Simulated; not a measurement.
# Sb2Cd2Br2S4, PBE: a self-consistent calculation at fixed positions

Program: an electronic-structure code (development build), plane waves with its own PAW datasets. The cell is strained, with displaced atoms. It was generated, and needn't be a real material.

## Input

Lengths are in Å, energies in eV and positions fractional. Keys for the starting density, mixing and convergence are left out.

```yaml
crystal:
  lattice:
    - [-0.01403, 4.012626, 0.032865]
    - [6.326515, -2.029401, 0.117549]
    - [-0.017229, -0.081422, -9.24329]
  atoms:
    - { symbol: Sb, position: [0.240883, 0.570734, 0.310793] }
    - { symbol: Sb, position: [0.76224, 0.437092, 0.700266] }
    - { symbol: Cd, position: [0.97596, 0.982313, 0.986756] }
    - { symbol: Cd, position: [0.982663, 0.992769, 0.521279] }
    - { symbol: Br, position: [0.356605, 0.758225, 0.916144] }
    - { symbol: Br, position: [0.602063, 0.280304, 0.077045] }
    - { symbol: S, position: [0.40143, 0.705646, 0.548743] }
    - { symbol: S, position: [0.563738, 0.287687, 0.46064] }
    - { symbol: S, position: [0.924173, 0.840296, 0.256352] }
    - { symbol: S, position: [0.059865, 0.174139, 0.758801] }
kpoints:
  mp_grid: { grid: [5, 3, 2], shift: [0.0, 0.0, 0.0] }
magnetization:
  spin_polarized: false
scf:
  occupations: { method: methfessel_paxton, width: 0.083 }
  lower_state_search: "off"
hamiltonian:
  pseudopotentials: { kind: paw }
  xc: pbe
basis:
  ecutwfc: 420
```

## Result

- Free energy: -38656.1944 eV per cell, -3865.6194 eV per atom (its zero depends on the PAW datasets)
- Energy extrapolated to zero smearing: -38656.1944 eV per cell
- Valence electrons: 108
- k-points at the start of the run: 16
- Spin: not polarised

Electrons near each atom are the smooth valence density's integral over a sphere (radii in Å: Sb 1.40, Cd 1.40, Br 1.40, S 1.32). The spheres may overlap, only waves up to 11 Å⁻¹ are summed, and the values aren't ionic charges.

| Atom | Electrons |
|---|---|
| Sb 1 | 12.95 |
| Sb 2 | 12.96 |
| Cd 3 | 18.81 |
| Cd 4 | 18.76 |
| Br 5 | 6.20 |
| Br 6 | 6.08 |
| S 7 | 5.42 |
| S 8 | 5.34 |
| S 9 | 5.30 |
| S 10 | 5.43 |

Long-wave Fourier components of the smooth valence density, as the integral over the cell of the density times exp(-iG·r), in electrons:

| h k l | d, Å | Re | Im |
|---|---|---|---|
| 0 0 1 | 9.240 | -8.66 | 4.93 |
| 0 1 0 | 6.319 | 13.9 | 3.11 |
| 0 1 -1 | 5.273 | -0.34 | -3.06 |
| 0 1 1 | 5.161 | 18.4 | 3.61 |
| 0 0 2 | 4.620 | 18.7 | 0.15 |
| 1 -1 0 | 3.832 | 19.9 | 0.51 |
| 1 0 0 | 3.816 | 26.2 | 2.87 |
| 0 1 -2 | 3.771 | 47.1 | 3.04 |
| 0 1 2 | 3.689 | 29.9 | 0.89 |
| 1 0 -1 | 3.556 | 13.3 | -2.49 |
| 1 -1 -1 | 3.552 | -7.25 | -3.60 |
| 1 -1 1 | 3.528 | 8.80 | 0.40 |
| 1 0 1 | 3.498 | -12.2 | 4.81 |
| 0 2 0 | 3.160 | 25.7 | 5.27 |

This state isn't known to be the ground state.
